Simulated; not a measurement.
# Te4O8Dy8, PBE: a self-consistent calculation at fixed positions

Program: an electronic-structure code (development build), plane waves with its own PAW datasets. The cell is strained, with displaced atoms. It was generated, and needn't be a real material.

## Input

Lengths are in Å, energies in eV and positions fractional. Keys for the starting density, mixing and convergence are left out.

```yaml
crystal:
  lattice:
    - [1.932596, 2.048265, 6.356994]
    - [8.04814, 0.00578, -0.102344]
    - [2.097254, 6.02508, -6.371211]
  atoms:
    - { symbol: Te, position: [0.99644, 0.007117, 0.986688] }
    - { symbol: Te, position: [0.012536, 0.483467, 0.006552] }
    - { symbol: Te, position: [0.489383, 0.256206, 0.491703] }
    - { symbol: Te, position: [0.490418, 0.745729, 0.482054] }
    - { symbol: O, position: [0.369233, 0.200269, 0.875508] }
    - { symbol: O, position: [0.387196, 0.690638, 0.876747] }
    - { symbol: O, position: [0.86569, 0.426686, 0.380736] }
    - { symbol: O, position: [0.854591, 0.952986, 0.36317] }
    - { symbol: O, position: [0.117605, 0.061767, 0.622794] }
    - { symbol: O, position: [0.137107, 0.548569, 0.632923] }
    - { symbol: O, position: [0.619081, 0.308396, 0.124386] }
    - { symbol: O, position: [0.607666, 0.828255, 0.111248] }
    - { symbol: Dy, position: [0.992841, 0.17974, 0.312681] }
    - { symbol: Dy, position: [0.005437, 0.6739, 0.324638] }
    - { symbol: Dy, position: [0.480174, 0.416986, 0.826618] }
    - { symbol: Dy, position: [0.496217, 0.905638, 0.829442] }
    - { symbol: Dy, position: [0.476342, 0.107485, 0.164981] }
    - { symbol: Dy, position: [0.490027, 0.584468, 0.16274] }
    - { symbol: Dy, position: [0.998248, 0.333848, 0.666002] }
    - { symbol: Dy, position: [0.994288, 0.834444, 0.660594] }
kpoints:
  mp_grid: { grid: [3, 3, 3], shift: [0.0, 0.0, 0.5] }
magnetization:
  spin_polarized: false
scf:
  occupations: { method: fermi_dirac }
  lower_state_search: "off"
hamiltonian:
  pseudopotentials: { kind: paw }
  xc: pbe
basis:
  ecutwfc: 420
```

## Result

- Free energy: -117305.7531 eV per cell, -5865.2877 eV per atom (its zero depends on the PAW datasets)
- Energy extrapolated to zero smearing: -117302.8412 eV per cell
- Valence electrons: 272
- k-points at the start of the run: 14
- Spin: not polarised

Electrons near each atom are the smooth valence density's integral over a sphere (radii in Å: Te 1.40, O 0.95, Dy 1.40). The spheres may overlap, only waves up to 11 Å⁻¹ are summed, and the values aren't ionic charges.

| Atom | Electrons |
|---|---|
| Te 1 | 14.09 |
| Te 2 | 14.12 |
| Te 3 | 14.09 |
| Te 4 | 14.09 |
| O 5 | 5.70 |
| O 6 | 5.72 |
| O 7 | 5.66 |
| O 8 | 5.65 |
| O 9 | 5.66 |
| O 10 | 5.71 |
| O 11 | 5.71 |
| O 12 | 5.64 |
| Dy 13 | 17.90 |
| Dy 14 | 17.78 |
| Dy 15 | 18.10 |
| Dy 16 | 18.00 |
| Dy 17 | 17.96 |
| Dy 18 | 17.90 |
| Dy 19 | 17.97 |
| Dy 20 | 17.88 |

Long-wave Fourier components of the smooth valence density, as its integral over the cell times exp(-iG·r), in electrons:

| h k l | d, Å | Re | Im |
|---|---|---|---|
| 0 0 1 | 7.673 | 2.62 | -2.49 |
| 0 1 0 | 7.152 | -3.02 | -5.30 |
| 0 1 1 | 6.679 | -2.12 | -1.64 |
| 1 0 -1 | 6.372 | -55.7 | -3.78 |
| 1 0 0 | 5.878 | -1.32 | -7.53 |
| 1 1 0 | 5.833 | 1.79 | 1.09 |
| 1 1 -1 | 5.051 | -1.49 | -0.51 |
| 1 -1 -1 | 4.510 | 5.00 | -0.28 |
| 0 1 -1 | 4.444 | 3.46 | -2.83 |
| 1 1 1 | 4.321 | -1.37 | -2.15 |
| 1 0 -2 | 4.292 | -2.15 | 6.31 |
| 0 1 2 | 4.108 | -4.31 | 3.62 |
| 1 -1 -2 | 3.931 | 4.57 | 0.39 |
| 0 2 1 | 3.865 | -19.6 | 4.79 |

This state isn't known to be the ground state.
